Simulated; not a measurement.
# B2YOs3, r2SCANh: a self-consistent calculation at fixed positions

Program: an electronic-structure code (development build), plane waves with its own PAW datasets. The cell is a known structure type with other elements put in, then strained and with its atoms displaced. It was generated, and needn't be a real material.

## Input

Lengths are in Å, energies in eV and positions fractional. Keys for the starting density, mixing and convergence are left out.

```yaml
crystal:
  lattice:
    - [2.792058, 4.80067, 0.074877]
    - [2.839823, -4.828278, -0.10915]
    - [0.040859, -0.060786, -3.246986]
  atoms:
    - { symbol: B, position: [0.326246, 0.663437, 0.001938] }
    - { symbol: B, position: [0.670089, 0.335503, 0.989632] }
    - { symbol: "Y", position: [0.000248, 0.004438, 0.013583] }
    - { symbol: Os, position: [0.507484, 0.00484, 0.48382] }
    - { symbol: Os, position: [0.001717, 0.508426, 0.48515] }
    - { symbol: Os, position: [0.502142, 0.49807, 0.513564] }
kpoints:
  mp_grid: { grid: [3, 2, 4], shift: [0, 0, 0] }
magnetization:
  spin_polarized: false
scf:
  occupations: { method: fermi_dirac }
hamiltonian:
  pseudopotentials: { kind: paw }
  xc: r2scanh
basis:
  ecutwfc: 500
```

## Result

The hybrid ran on the mesh above. Its free energy and density were then corrected to a 4×4×6 mesh, by adding the change that an r2SCAN run showed between the two meshes.

- Free energy: -38362.1161 eV per cell, -6393.6860 eV per atom (its zero depends on the PAW datasets)
- Valence electrons: 65
- k-points at the start of the run: 14
- Spin: not polarised

Electrons near each atom are the smooth valence density's integral over a sphere (radii in Å: B 1.15, Y 1.40, Os 1.40). The spheres may overlap, only waves up to 11 Å⁻¹ are summed, and the values aren't ionic charges.

| Atom | Electrons |
|---|---|
| B 1 | 2.94 |
| B 2 | 3.01 |
| Y 3 | 8.81 |
| Os 4 | 14.95 |
| Os 5 | 15.01 |
| Os 6 | 14.98 |

Long-wave Fourier components of the smooth valence density, as its integral over the cell times exp(-iG·r), in electrons:

| h k l | d, Å | Re | Im |
|---|---|---|---|
| 0 1 0 | 4.880 | -7.07 | -0.10 |
| 1 0 0 | 4.840 | -6.85 | 0.60 |
| 1 -1 0 | 4.812 | -7.05 | -0.46 |
| 0 0 1 | 3.245 | -20.6 | -1.50 |
| 1 1 0 | 2.815 | -1.47 | 1.10 |
| 1 -2 0 | 2.798 | -1.54 | 1.27 |
| 2 -1 0 | 2.776 | -1.53 | -0.27 |
| 0 1 1 | 2.747 | 11.8 | -1.45 |
| 1 -1 -1 | 2.739 | 11.5 | -1.37 |
| 1 0 -1 | 2.699 | 11.5 | 0.64 |
| 1 0 1 | 2.691 | 11.4 | -1.48 |
| 0 1 -1 | 2.659 | 11.1 | 0.97 |
| 1 -1 1 | 2.644 | 11.2 | 2.33 |
| 0 2 0 | 2.440 | 24.1 | -1.22 |

This state isn't known to be the ground state.
